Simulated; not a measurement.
# S4Si2, revPBE: a self-consistent calculation at fixed positions

Program: an electronic-structure code (development build), plane waves with its own PAW datasets. The cell is strained, with displaced atoms. It was generated, and needn't be a real material.

## Input

Lengths are in Å, energies in eV and positions fractional. Keys for the starting density, mixing and convergence are left out.

```yaml
crystal:
  lattice:
    - [-0.085581, -0.086899, 5.688738]
    - [4.859656, -2.763681, 2.814348]
    - [5.07798, 2.991402, -2.961478]
  atoms:
    - { symbol: S, position: [0.220511, 0.89875, 0.324587] }
    - { symbol: S, position: [0.782138, 0.091066, 0.669605] }
    - { symbol: S, position: [0.287858, 0.337178, 0.910694] }
    - { symbol: S, position: [0.715068, 0.661675, 0.092365] }
    - { symbol: Si, position: [0.249449, 0.995015, 0.005187] }
    - { symbol: Si, position: [0.742032, 0.010458, 0.993089] }
kpoints:
  mp_grid: { grid: [5, 4, 4], shift: [0.0, 0.5, 0.5] }
magnetization:
  spin_polarized: false
scf:
  occupations: { method: gaussian, width: 0.0254 }
  lower_state_search: "off"
hamiltonian:
  pseudopotentials: { kind: paw }
  xc: revpbe
basis:
  ecutwfc: 420
```

## Result

- Free energy: -4898.2382 eV per cell, -816.3730 eV per atom (its zero depends on the PAW datasets)
- Energy extrapolated to zero smearing: -4898.2382 eV per cell
- Valence electrons: 32
- k-points at the start of the run: 40
- Spin: not polarised

Electrons near each atom are the smooth valence density's integral over a sphere (radii in Å: S 1.32, Si 1.40). The spheres may overlap, only waves up to 11 Å⁻¹ are summed, and the values aren't ionic charges.

| Atom | Electrons |
|---|---|
| S 1 | 5.41 |
| S 2 | 5.37 |
| S 3 | 5.40 |
| S 4 | 5.37 |
| Si 5 | 3.76 |
| Si 6 | 3.76 |

Long-wave Fourier components of the smooth valence density, as its integral over the cell times exp(-iG·r), in electrons:

| h k l | d, Å | Re | Im |
|---|---|---|---|
| 0 0 1 | 5.018 | 8.08 | -0.13 |
| 1 0 -1 | 4.996 | 0.58 | -0.19 |
| 0 1 1 | 4.963 | 6.02 | 0.03 |
| 1 1 0 | 4.873 | 0.15 | 0.19 |
| 0 1 0 | 4.824 | 7.13 | 0.15 |
| 1 1 -1 | 4.072 | 0.73 | 0.01 |
| 1 0 0 | 3.954 | -0.33 | 0.00 |
| 1 0 -2 | 3.234 | -11.1 | 0.19 |
| 1 1 1 | 3.110 | -10.7 | -0.14 |
| 1 -1 -1 | 3.075 | 10.7 | -0.33 |
| 1 2 0 | 3.069 | 10.8 | 0.27 |
| 0 1 2 | 2.915 | -0.24 | -0.39 |
| 1 -1 -2 | 2.896 | 0.77 | 0.20 |
| 2 1 -1 | 2.842 | 8.25 | -0.10 |

This state isn't known to be the ground state.
